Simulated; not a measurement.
# C2Nd, PBE: a self-consistent calculation at fixed positions

Program: an electronic-structure code (development build), plane waves with its own PAW datasets. The cell is a known structure type with other elements put in, then strained and with its atoms displaced. It was generated, and needn't be a real material.

## Input

Lengths are in Å, energies in eV and positions fractional. Keys for the starting density, mixing and convergence are left out.

```yaml
crystal:
  lattice:
    - [1.723444, 2.903838, 0.007102]
    - [-1.70702, 2.894356, 0.022652]
    - [-0.019531, 0.021575, 4.348997]
  atoms:
    - { symbol: C, position: [0.286074, 0.39154, 0.491725] }
    - { symbol: C, position: [0.699324, 0.629807, 0.519671] }
    - { symbol: Nd, position: [0.97502, 0.068344, 0.001592] }
kpoints:
  mp_grid: { grid: [6, 6, 4], shift: [0.5, 0.5, 0.0] }
magnetization:
  spin_polarized: false
scf:
  occupations: { method: fermi_dirac }
  lower_state_search: "off"
hamiltonian:
  pseudopotentials: { kind: paw }
  xc: pbe
basis:
  ecutwfc: 420
```

## Result

- Free energy: -7828.4262 eV per cell, -2609.4754 eV per atom (its zero depends on the PAW datasets)
- Energy extrapolated to zero smearing: -7828.1989 eV per cell
- Valence electrons: 22
- k-points at the start of the run: 72
- Spin: not polarised

Electrons near each atom are the smooth valence density's integral over a sphere (radii in Å: C 1.06, Nd 1.40). The spheres may overlap, only waves up to 11 Å⁻¹ are summed, and the values aren't ionic charges.

| Atom | Electrons |
|---|---|
| C 1 | 3.47 |
| C 2 | 3.48 |
| Nd 3 | 11.60 |

Long-wave Fourier components of the smooth valence density, as its integral over the cell times exp(-iG·r), in electrons:

| h k l | d, Å | Re | Im |
|---|---|---|---|
| 0 0 1 | 4.349 | 3.33 | 0.13 |
| 1 0 0 | 2.960 | 5.08 | 0.95 |
| 0 1 0 | 2.945 | 2.54 | -2.46 |
| 1 1 0 | 2.899 | 3.95 | -1.65 |
| 0 1 1 | 2.453 | 6.61 | -2.29 |
| 1 0 -1 | 2.450 | 6.01 | 0.90 |
| 1 0 1 | 2.444 | 5.35 | 0.70 |
| 0 1 -1 | 2.424 | 6.94 | -2.00 |
| 1 1 1 | 2.424 | 6.39 | -1.42 |
| 1 1 -1 | 2.401 | 5.72 | -1.18 |
| 0 0 2 | 2.174 | 6.23 | -0.26 |
| 0 1 2 | 1.760 | 1.14 | -0.82 |
| 1 0 -2 | 1.754 | 1.52 | 0.30 |
| 1 0 2 | 1.750 | 2.02 | 0.28 |

This state isn't known to be the ground state.
